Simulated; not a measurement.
# Si2CeAg2, PBE with spin-orbit coupling: a self-consistent calculation at fixed positions

Program: an electronic-structure code (development build), plane waves with its own PAW datasets. The cell is strained, with displaced atoms. It was generated, and needn't be a real material.

## Input

Lengths are in Å, energies in eV and positions fractional. Keys for the starting density, mixing and convergence are left out.

```yaml
crystal:
  lattice:
    - [-0.0164, 4.386705, 0.003522]
    - [4.362176, -0.0164, -0.002587]
    - [2.176128, 2.18074, -5.452883]
  atoms:
    - { symbol: Si, position: [0.38208, 0.379933, 0.225036] }
    - { symbol: Si, position: [0.568051, 0.641058, 0.742845] }
    - { symbol: Ce, position: [0.958035, 0.996661, 0.001142], spin: 1, spin_axis: [-0.53811, -0.74606, 0.39221] }
    - { symbol: Ag, position: [0.735878, 0.166206, 0.551749] }
    - { symbol: Ag, position: [0.284116, 0.773251, 0.47282] }
kpoints:
  mp_grid: { grid: [5, 5, 4], shift: [0.5, 0.5, 0.5] }
magnetization:
  noncollinear: true
  spin_orbit: true
scf:
  occupations: { method: fermi_dirac, width: 0.0509 }
hamiltonian:
  pseudopotentials: { kind: paw_fr }
  xc: pbe
basis:
  ecutwfc: 420
```

## Result

- Free energy: -23039.7073 eV per cell, -4607.9415 eV per atom (its zero depends on the PAW datasets)
- Energy extrapolated to zero smearing: -23039.6840 eV per cell
- Valence electrons: 58
- k-points at the start of the run: 100
- Spin: spinor wavefunctions
- Total spin moment of the cell: about (0.0, 0.0, 0.5) μB

Electrons near each atom are the smooth valence density's integral over a sphere (radii in Å: Si 1.40, Ce 1.40, Ag 1.40). The spheres may overlap, only waves up to 11 Å⁻¹ are summed, and the values aren't ionic charges. The spin moments are the program's own, under a smooth weight round each atom that overlaps its neighbours', so an atom can show some of a neighbour's spin and they needn't add up to the total.

| Atom | Electrons | Spin moment (x, y, z), μB |
|---|---|---|
| Si 1 | 3.23 | 0.00, 0.00, 0.00 |
| Si 2 | 3.65 | 0.00, 0.00, 0.00 |
| Ce 3 | 9.24 | 0.02, -0.01, 0.42 |
| Ag 4 | 18.32 | 0.00, 0.00, 0.00 |
| Ag 5 | 18.27 | 0.00, 0.00, 0.00 |

Long-wave Fourier components of the smooth valence density, as the integral over the cell of the density times exp(-iG·r), in electrons:

| h k l | d, Å | Re | Im |
|---|---|---|---|
| 0 0 1 | 5.453 | -23.1 | 2.46 |
| 1 0 0 | 4.072 | -1.31 | 1.55 |
| 1 0 1 | 4.067 | 1.39 | 1.54 |
| 0 1 1 | 4.052 | 1.05 | -0.32 |
| 0 1 0 | 4.048 | 13.8 | 2.21 |
| 1 -1 0 | 3.105 | -17.8 | 8.06 |
| 1 1 1 | 3.082 | -18.2 | 0.47 |
| 1 0 -1 | 2.801 | 14.0 | 1.27 |
| 1 0 2 | 2.797 | 13.0 | -0.31 |
| 0 1 2 | 2.794 | 1.19 | 0.03 |
| 0 1 -1 | 2.791 | -7.57 | -3.61 |
| 0 0 2 | 2.727 | 22.5 | -3.58 |
| 1 -1 -1 | 2.700 | 26.8 | -3.11 |
| 1 -1 1 | 2.696 | 23.2 | -6.07 |

This state isn't known to be the ground state. An open f shell has many self-consistent states, and a run often ends in a higher one.
